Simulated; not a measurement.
# Zn7F16, PBE: a self-consistent calculation at fixed positions

Program: an electronic-structure code (development build), plane waves with its own PAW datasets. The cell is a crystal's, with a point defect. It was generated, and needn't be a real material.

## Input

Lengths are in Å, energies in eV and positions fractional. Keys for the starting density, mixing and convergence are left out.

```yaml
crystal:
  lattice:
    - [4.72374384, 4.72374384, 0.0]
    - [-4.72374384, 4.72374384, 0.0]
    - [0.0, 0.0, 6.23534187]
  atoms:
    - { symbol: Zn, position: [0.0, 0.0, 0.5] }
    - { symbol: Zn, position: [0.5, 0.5, 0.0] }
    - { symbol: Zn, position: [0.5, 0.5, 0.5] }
    - { symbol: Zn, position: [0.5, 0.0, 0.25] }
    - { symbol: Zn, position: [0.5, 0.0, 0.75] }
    - { symbol: Zn, position: [0.0, 0.5, 0.25] }
    - { symbol: Zn, position: [0.0, 0.5, 0.75] }
    - { symbol: F, position: [0.322131489, 0.0, 0.0], spin: 0.1667 }
    - { symbol: F, position: [0.304, 0.0, 0.5] }
    - { symbol: F, position: [0.804, 0.5, 0.0] }
    - { symbol: F, position: [0.804, 0.5, 0.5] }
    - { symbol: F, position: [0.677868511, 0.0, 0.0], spin: 0.1667 }
    - { symbol: F, position: [0.696, 0.0, 0.5] }
    - { symbol: F, position: [0.196, 0.5, 0.0] }
    - { symbol: F, position: [0.196, 0.5, 0.5] }
    - { symbol: F, position: [0.5, 0.696, 0.25] }
    - { symbol: F, position: [0.5, 0.696, 0.75] }
    - { symbol: F, position: [0.0, 0.207661681, 0.264874593], spin: 0.1667 }
    - { symbol: F, position: [0.0, 0.207661681, 0.735125407], spin: 0.1667 }
    - { symbol: F, position: [0.5, 0.304, 0.25] }
    - { symbol: F, position: [0.5, 0.304, 0.75] }
    - { symbol: F, position: [0.0, 0.792338319, 0.264874593], spin: 0.1667 }
    - { symbol: F, position: [0.0, 0.792338319, 0.735125407], spin: 0.1667 }
kpoints:
  mp_grid: { grid: [3, 3, 3], shift: [0.5, 0.5, 0.0] }
magnetization:
  spin_polarized: true
scf:
  occupations: { method: fermi_dirac, width: 0.0173 }
hamiltonian:
  pseudopotentials: { kind: paw }
  xc: pbe
basis:
  ecutwfc: 420
total_charge: -1
```

## Result

- Free energy: -36167.2368 eV per cell, -1572.4886 eV per atom (its zero depends on the PAW datasets)
- Energy extrapolated to zero smearing: -36167.2305 eV per cell
- Valence electrons: 197
- k-points at the start of the run: 8
- Spin: collinear
- Total spin moment of the cell: about 0.4 μB

Electrons near each atom are the smooth valence density's integral over a sphere (radii in Å: Zn 1.40, F 0.96). The spheres may overlap, only waves up to 11 Å⁻¹ are summed, and the values aren't ionic charges. The spin moments are the program's own, from other spheres that don't overlap.

| Atom | Electrons | Spin moment, μB |
|---|---|---|
| Zn 1 | 11.61 | 0.01 |
| Zn 2 | 11.60 | 0.00 |
| Zn 3 | 11.63 | 0.00 |
| Zn 4 | 11.78 | 0.03 |
| Zn 5 | 11.78 | 0.03 |
| Zn 6 | 11.76 | 0.01 |
| Zn 7 | 11.76 | 0.01 |
| F 8 | 6.69 | 0.12 |
| F 9 | 6.74 | 0.02 |
| F 10 | 6.75 | 0.00 |
| F 11 | 6.75 | 0.00 |
| F 12 | 6.69 | 0.12 |
| F 13 | 6.74 | 0.02 |
| F 14 | 6.75 | 0.00 |
| F 15 | 6.75 | 0.00 |
| F 16 | 6.75 | 0.00 |
| F 17 | 6.75 | 0.00 |
| F 18 | 6.69 | 0.01 |
| F 19 | 6.69 | 0.01 |
| F 20 | 6.75 | 0.00 |
| F 21 | 6.75 | 0.00 |
| F 22 | 6.69 | 0.01 |
| F 23 | 6.69 | 0.01 |

Long-wave Fourier components of the smooth valence density, as its integral over the cell times exp(-iG·r), in electrons:

| h k l | d, Å | Re | Im |
|---|---|---|---|
| 0 1 0 | 6.680 | -12.5 | 0.00 |
| 1 0 0 | 6.680 | -12.0 | 0.00 |
| 0 0 1 | 6.235 | -13.0 | 0.00 |
| 1 1 0 | 4.724 | -13.0 | 0.00 |
| 1 -1 0 | 4.724 | -13.0 | 0.00 |
| 0 1 1 | 4.558 | -10.3 | 0.00 |
| 0 1 -1 | 4.558 | -10.3 | 0.00 |
| 1 0 1 | 4.558 | -13.5 | 0.00 |
| 1 0 -1 | 4.558 | -13.5 | 0.00 |
| 1 1 1 | 3.765 | -11.0 | 0.00 |
| 1 1 -1 | 3.765 | -11.0 | 0.00 |
| 1 -1 1 | 3.765 | -11.0 | 0.00 |
| 1 -1 -1 | 3.765 | -11.0 | 0.00 |
| 0 2 0 | 3.340 | 69.5 | 0.00 |

This state isn't known to be the ground state.
